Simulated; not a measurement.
# Mn2Ca2Ge2, PBE: a self-consistent calculation at fixed positions

Program: an electronic-structure code (development build), plane waves with its own PAW datasets. The cell is a known structure type with other elements put in, at an estimated volume. It was generated, and needn't be a real material.

## Input

Lengths are in Å, energies in eV and positions fractional. Keys for the starting density, mixing and convergence are left out.

```yaml
crystal:
  lattice:
    - [4.22603, 0.0, 0.0]
    - [0.0, 4.22603, 0.0]
    - [0.0, 0.0, 7.222669]
  atoms:
    - { symbol: Mn, position: [0.0, 0.0, 0.0] }
    - { symbol: Mn, position: [0.5, 0.5, 0.0] }
    - { symbol: Ca, position: [0.5, 0.0, 0.6665] }
    - { symbol: Ca, position: [0.0, 0.5, 0.3335] }
    - { symbol: Ge, position: [0.5, 0.0, 0.2056] }
    - { symbol: Ge, position: [0.0, 0.5, 0.7944] }
kpoints:
  mp_grid: { grid: [4, 4, 3], shift: [0.0, 0.0, 0.5] }
magnetization:
  spin_polarized: false
scf:
  occupations: { method: fermi_dirac }
  lower_state_search: "off"
hamiltonian:
  pseudopotentials: { kind: paw }
  xc: pbe
basis:
  ecutwfc: 420
```

## Result

- Free energy: -20022.1930 eV per cell, -3337.0322 eV per atom (its zero depends on the PAW datasets)
- Energy extrapolated to zero smearing: -20022.0333 eV per cell
- Valence electrons: 78
- k-points at the start of the run: 12
- Spin: not polarised

Electrons near each atom are the smooth valence density's integral over a sphere (radii in Å: Mn 1.40, Ca 1.40, Ge 1.40). The spheres may overlap, only waves up to 11 Å⁻¹ are summed, and the values aren't ionic charges.

| Atom | Electrons |
|---|---|
| Mn 1 | 14.42 |
| Mn 2 | 14.42 |
| Ca 3 | 8.47 |
| Ca 4 | 8.47 |
| Ge 5 | 13.09 |
| Ge 6 | 13.09 |

Long-wave Fourier components of the smooth valence density, as its integral over the cell times exp(-iG·r), in electrons:

| h k l | d, Å | Re | Im |
|---|---|---|---|
| 0 0 1 | 7.223 | 26.4 | 0.00 |
| 0 1 1 | 3.647 | 0.00 | -9.43 |
| 0 1 -1 | 3.647 | 0.00 | 9.43 |
| 1 0 1 | 3.647 | 0.00 | 9.43 |
| 1 0 -1 | 3.647 | 0.00 | -9.43 |
| 0 0 2 | 3.611 | -1.73 | 0.00 |
| 1 1 0 | 2.988 | -9.81 | 0.00 |
| 1 -1 0 | 2.988 | -9.81 | 0.00 |
| 1 1 1 | 2.761 | 19.9 | 0.00 |
| 1 1 -1 | 2.761 | 19.9 | 0.00 |
| 1 -1 1 | 2.761 | 19.9 | 0.00 |
| 1 -1 -1 | 2.761 | 19.9 | 0.00 |
| 0 1 2 | 2.745 | 0.00 | -18.6 |
| 0 1 -2 | 2.745 | 0.00 | 18.6 |

This state isn't known to be the ground state.
